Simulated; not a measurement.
# F11Br2Au2, r2SCAN: a self-consistent calculation at fixed positions

Program: an electronic-structure code (development build), plane waves with its own PAW datasets. The cell is a crystal's, with a point defect. It was generated, and needn't be a real material.

## Input

Lengths are in Å, energies in eV and positions fractional. Keys for the starting density, mixing and convergence are left out.

```yaml
crystal:
  lattice:
    - [5.37122, -0.051558, -0.010941]
    - [-0.055505, 5.736055, 0.020241]
    - [-1.730233, 0.046205, 8.563107]
  atoms:
    - { symbol: F, position: [0.643856, 0.558782, 0.707321] }
    - { symbol: F, position: [0.807094, 0.898178, 0.422662] }
    - { symbol: F, position: [0.194387, 0.397835, 0.575575] }
    - { symbol: F, position: [0.722742, 0.453728, 0.37837] }
    - { symbol: F, position: [0.273126, 0.962739, 0.619667] }
    - { symbol: F, position: [0.286204, 0.00947, 0.955663] }
    - { symbol: F, position: [0.712258, 0.515632, 0.047221] }
    - { symbol: F, position: [0.188866, 0.427954, 0.923353] }
    - { symbol: F, position: [0.818738, 0.926862, 0.078386] }
    - { symbol: Br, position: [0.444384, 0.244305, 0.671845] }
    - { symbol: Br, position: [0.553226, 0.750922, 0.322789] }
    - { symbol: Au, position: [0.260497, 0.243016, 0.093573] }
    - { symbol: Au, position: [0.741563, 0.747045, 0.912281] }
    - { symbol: F, position: [0.229813, 0.547955, 0.224313] }
    - { symbol: F, position: [0.76866, 0.03906, 0.767622] }
kpoints:
  mp_grid: { grid: [4, 3, 2], shift: [0.0, 0.5, 0.5] }
magnetization:
  spin_polarized: false
scf:
  occupations: { method: fermi_dirac }
  lower_state_search: "off"
hamiltonian:
  pseudopotentials: { kind: paw }
  xc: r2scan
total_charge: -1
basis:
  ecutwfc: 500
```

## Result

- Free energy: -40796.4665 eV per cell, -2719.7644 eV per atom (its zero depends on the PAW datasets)
- Energy extrapolated to zero smearing: -40796.4220 eV per cell
- Valence electrons: 130
- k-points at the start of the run: 12
- Spin: not polarised

Electrons near each atom are the smooth valence density's integral over a sphere (radii in Å: F 0.96, Br 1.40, Au 1.40). The spheres may overlap, only waves up to 11 Å⁻¹ are summed, and the values aren't ionic charges.

| Atom | Electrons |
|---|---|
| F 1 | 6.70 |
| F 2 | 6.78 |
| F 3 | 6.75 |
| F 4 | 6.65 |
| F 5 | 6.66 |
| F 6 | 6.78 |
| F 7 | 6.79 |
| F 8 | 6.82 |
| F 9 | 6.82 |
| Br 10 | 6.83 |
| Br 11 | 6.76 |
| Au 12 | 18.34 |
| Au 13 | 18.56 |
| F 14 | 6.69 |
| F 15 | 6.68 |

Long-wave Fourier components of the smooth valence density, as its integral over the cell times exp(-iG·r), in electrons:

| h k l | d, Å | Re | Im |
|---|---|---|---|
| 0 0 1 | 8.559 | 27.4 | 5.45 |
| 0 1 0 | 5.735 | -5.31 | 2.67 |
| 1 0 0 | 5.262 | -8.92 | 4.77 |
| 1 0 -1 | 4.946 | 10.9 | 1.93 |
| 0 1 1 | 4.780 | -1.51 | 8.42 |
| 0 1 -1 | 4.749 | 4.42 | -7.70 |
| 0 0 2 | 4.280 | 15.2 | -4.42 |
| 1 0 1 | 4.130 | -4.85 | -4.93 |
| 1 -1 0 | 3.912 | 41.6 | 2.94 |
| 1 1 0 | 3.844 | -34.0 | 0.84 |
| 1 -1 -1 | 3.784 | 16.6 | -1.21 |
| 1 1 -1 | 3.708 | -25.7 | 2.88 |
| 1 0 -2 | 3.702 | 39.8 | -5.65 |
| 0 1 2 | 3.442 | -20.0 | -2.42 |

This state isn't known to be the ground state.
